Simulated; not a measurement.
# ScF2Cu, ωPBEh: a self-consistent calculation at fixed positions

Program: an electronic-structure code (development build), plane waves with its own PAW datasets. The cell is a known structure type with other elements put in, at an estimated volume. It was generated, and needn't be a real material.

## Input

Lengths are in Å, energies in eV and positions fractional. Keys for the starting density, mixing and convergence are left out.

```yaml
crystal:
  lattice:
    - [1.67371235, 2.89894907, 0.0]
    - [-1.67371235, 2.89894907, 0.0]
    - [-1.67371235, 0.96631335, 5.9300362]
  atoms:
    - { symbol: Sc, position: [0.5, 0.0, 0.5], spin: 0.0 }
    - { symbol: F, position: [0.1052, 0.7896, 0.3156], spin: 0.0 }
    - { symbol: F, position: [0.8948, 0.2104, 0.6844], spin: 0.0 }
    - { symbol: Cu, position: [0.0, 0.0, 0.0], spin: 1.0 }
kpoints:
  mp_grid: { grid: [6, 6, 3], shift: [0, 0, 0] }
magnetization:
  spin_polarized: true
scf:
  occupations: { method: fermi_dirac, width: 0.0216 }
hamiltonian:
  pseudopotentials: { kind: paw }
  xc: wpbeh
basis:
  ecutwfc: 420
```

## Result

- Free energy: -10379.4343 eV per cell, -2594.8586 eV per atom (its zero depends on the PAW datasets)
- Energy extrapolated to zero smearing: -10379.4340 eV per cell
- Valence electrons: 44
- k-points at the start of the run: 34
- Spin: collinear
- Total spin moment of the cell: about -0.9 μB

Electrons near each atom are the smooth valence density's integral over a sphere (radii in Å: Sc 1.40, F 0.96, Cu 1.40). The spheres may overlap, only waves up to 11 Å⁻¹ are summed, and the values aren't ionic charges. The spin moments are the program's own, from other spheres that don't overlap.

| Atom | Electrons | Spin moment, μB |
|---|---|---|
| Sc 1 | 9.69 | -0.60 |
| F 2 | 6.82 | -0.02 |
| F 3 | 6.82 | -0.02 |
| Cu 4 | 18.76 | 0.02 |

Long-wave Fourier components of the smooth valence density, as its integral over the cell times exp(-iG·r), in electrons:

| h k l | d, Å | Re | Im |
|---|---|---|---|
| 0 0 1 | 5.930 | 3.27 | 0.00 |
| 0 0 2 | 2.965 | 13.7 | 0.00 |
| 0 1 1 | 2.861 | 16.5 | 0.00 |
| 1 0 0 | 2.861 | 16.7 | 0.00 |
| 1 1 0 | 2.861 | 16.5 | 0.00 |
| 0 1 0 | 2.756 | 22.5 | 0.00 |
| 1 0 -1 | 2.756 | 22.4 | 0.00 |
| 1 1 1 | 2.756 | 22.5 | 0.00 |
| 0 1 2 | 2.429 | 10.0 | 0.00 |
| 1 0 1 | 2.429 | 9.84 | 0.00 |
| 1 1 -1 | 2.429 | 10.0 | 0.00 |
| 0 1 -1 | 2.247 | -1.19 | 0.00 |
| 1 0 -2 | 2.247 | -1.24 | 0.00 |
| 1 1 2 | 2.247 | -1.19 | 0.00 |

This state isn't known to be the ground state.
